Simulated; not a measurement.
# B2O6V2, r2SCAN: a self-consistent calculation at fixed positions

Program: an electronic-structure code (development build), plane waves with its own PAW datasets. The cell is a crystal's, with a point defect. It was generated, and needn't be a real material.

## Input

Lengths are in Å, energies in eV and positions fractional. Keys for the starting density, mixing and convergence are left out.

```yaml
crystal:
  lattice:
    - [2.139754, 3.932002, 0.066903]
    - [-2.235155, 3.987082, 0.168005]
    - [-0.07373, -2.498129, 4.888504]
  atoms:
    - { symbol: B, position: [0.240168, 0.258627, 0.752972] }
    - { symbol: O, position: [0.747046, 0.755961, 0.25194] }
    - { symbol: O, position: [0.946832, 0.250406, 0.742174] }
    - { symbol: O, position: [0.546515, 0.953423, 0.743015] }
    - { symbol: O, position: [0.247069, 0.563606, 0.747487] }
    - { symbol: B, position: [0.048484, 0.758258, 0.260353] }
    - { symbol: O, position: [0.453531, 0.050695, 0.249975] }
    - { symbol: O, position: [0.743156, 0.455568, 0.256908] }
    - { symbol: V, position: [0.00707, 0.999388, 0.002481] }
    - { symbol: V, position: [0.498796, 0.503197, 0.500354] }
kpoints:
  mp_grid: { grid: [5, 5, 4], shift: [0.0, 0.0, 0.5] }
magnetization:
  spin_polarized: false
scf:
  occupations: { method: fermi_dirac }
  lower_state_search: "off"
hamiltonian:
  pseudopotentials: { kind: paw }
  xc: r2scan
basis:
  ecutwfc: 500
```

## Result

- Free energy: -9552.2558 eV per cell, -955.2256 eV per atom (its zero depends on the PAW datasets)
- Energy extrapolated to zero smearing: -9552.1426 eV per cell
- Valence electrons: 68
- k-points at the start of the run: 50
- Spin: not polarised

Electrons near each atom are the smooth valence density's integral over a sphere (radii in Å: B 1.15, O 0.95, V 1.40). The spheres may overlap, only waves up to 11 Å⁻¹ are summed, and the values aren't ionic charges.

| Atom | Electrons |
|---|---|
| B 1 | 5.61 |
| O 2 | 6.39 |
| O 3 | 6.06 |
| O 4 | 5.96 |
| O 5 | 5.93 |
| B 6 | 4.16 |
| O 7 | 6.05 |
| O 8 | 5.88 |
| V 9 | 12.78 |
| V 10 | 13.11 |

Long-wave Fourier components of the smooth valence density, as the integral over the cell of the density times exp(-iG·r), in electrons:

| h k l | d, Å | Re | Im |
|---|---|---|---|
| 0 0 1 | 4.957 | -1.01 | 0.03 |
| 0 1 0 | 3.800 | 0.30 | 0.77 |
| 1 1 -1 | 3.768 | 2.46 | -3.93 |
| 1 0 0 | 3.663 | -2.95 | 3.41 |
| 1 1 0 | 3.577 | 8.37 | -3.17 |
| 1 0 -1 | 3.390 | 7.44 | -3.59 |
| 0 1 -1 | 3.338 | 11.5 | 0.10 |
| 0 1 1 | 2.772 | 20.8 | -0.26 |
| 1 0 1 | 2.640 | 23.5 | 2.39 |
| 1 1 -2 | 2.634 | 23.1 | 2.24 |
| 0 0 2 | 2.478 | -10.4 | -0.54 |
| 1 1 1 | 2.445 | -2.20 | 3.46 |
| 1 0 -2 | 2.351 | 2.78 | -3.52 |
| 0 1 -2 | 2.284 | 0.10 | 0.89 |

This state isn't known to be the ground state.
